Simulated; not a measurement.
# Mo2Na4Al8, r2SCAN +U: a self-consistent calculation at fixed positions

Program: an electronic-structure code (development build), plane waves with its own PAW datasets. The cell is a known structure type with other elements put in, at an estimated volume. It was generated, and needn't be a real material.

## Input

Lengths are in Å, energies in eV and positions fractional. Keys for the starting density, mixing and convergence are left out.

```yaml
crystal:
  lattice:
    - [3.538149, 0.0, 0.0]
    - [0.0, 10.091333, 0.0]
    - [-0.297667, 0.0, 5.979334]
  atoms:
    - { symbol: Mo, position: [0.0, 0.0, 0.0] }
    - { symbol: Mo, position: [0.0, 0.5, 0.5] }
    - { symbol: Na, position: [0.5128, 0.1826, 0.4272] }
    - { symbol: Na, position: [0.4872, 0.6826, 0.0728] }
    - { symbol: Na, position: [0.4872, 0.8174, 0.5728] }
    - { symbol: Na, position: [0.5128, 0.3174, 0.9272] }
    - { symbol: Al, position: [0.5627, 0.4507, 0.2619] }
    - { symbol: Al, position: [0.4373, 0.9507, 0.2381] }
    - { symbol: Al, position: [0.4373, 0.5493, 0.7381] }
    - { symbol: Al, position: [0.5627, 0.0493, 0.7619] }
    - { symbol: Al, position: [0.0061, 0.1922, 0.1367] }
    - { symbol: Al, position: [0.9939, 0.6922, 0.3633] }
    - { symbol: Al, position: [0.9939, 0.8078, 0.8633] }
    - { symbol: Al, position: [0.0061, 0.3078, 0.6367] }
kpoints:
  mp_grid: { grid: [5, 2, 3], shift: [0.5, 0.5, 0.0] }
magnetization:
  spin_polarized: false
scf:
  occupations: { method: fermi_dirac, width: 0.0213 }
  lower_state_search: "off"
hamiltonian:
  pseudopotentials: { kind: paw }
  xc: r2scan
  hubbard:
    projectors: all-electron-ortho-atomic
    sites: [{ species: Mo, l: d, u_eff: 0.88 }]
basis:
  ecutwfc: 500
```

## Result

- Free energy: -20186.2063 eV per cell, -1441.8719 eV per atom (its zero depends on the PAW datasets)
- Energy extrapolated to zero smearing: -20186.2003 eV per cell
- Valence electrons: 88
- k-points at the start of the run: 8
- Spin: not polarised

Electrons near each atom are the smooth valence density's integral over a sphere (radii in Å: Mo 1.40, Na 1.40, Al 1.40). The spheres may overlap, only waves up to 11 Å⁻¹ are summed, and the values aren't ionic charges.

| Atom | Electrons |
|---|---|
| Mo 1 | 13.83 |
| Mo 2 | 13.83 |
| Na 3 | 8.93 |
| Na 4 | 8.93 |
| Na 5 | 8.93 |
| Na 6 | 8.93 |
| Al 7 | 2.69 |
| Al 8 | 2.69 |
| Al 9 | 2.69 |
| Al 10 | 2.69 |
| Al 11 | 2.67 |
| Al 12 | 2.67 |
| Al 13 | 2.67 |
| Al 14 | 2.67 |

Eigenvalues of the Hubbard occupation matrices (for one spin):

- Mo 1 4d: 0.51 0.57 0.68 0.71 0.80
- Mo 2 4d: 0.51 0.57 0.68 0.71 0.80

Long-wave Fourier components of the smooth valence density, as its integral over the cell times exp(-iG·r), in electrons:

| h k l | d, Å | Re | Im |
|---|---|---|---|
| 0 1 1 | 5.144 | 13.4 | 0.00 |
| 0 1 -1 | 5.144 | 13.4 | 0.00 |
| 0 2 0 | 5.046 | 2.53 | 0.00 |
| 0 2 1 | 3.856 | -9.32 | 0.00 |
| 0 2 -1 | 3.856 | 9.32 | 0.00 |
| 1 0 0 | 3.534 | -9.30 | 0.00 |
| 1 1 0 | 3.335 | 2.29 | 0.00 |
| 1 -1 0 | 3.335 | -2.29 | 0.00 |
| 0 0 2 | 2.990 | 29.7 | 0.00 |
| 1 1 -1 | 2.973 | 26.1 | 0.00 |
| 1 -1 -1 | 2.973 | 26.1 | 0.00 |
| 0 3 1 | 2.932 | 36.7 | 0.00 |
| 0 3 -1 | 2.932 | 36.7 | 0.00 |
| 1 2 0 | 2.894 | 30.1 | 0.00 |

This state isn't known to be the ground state.
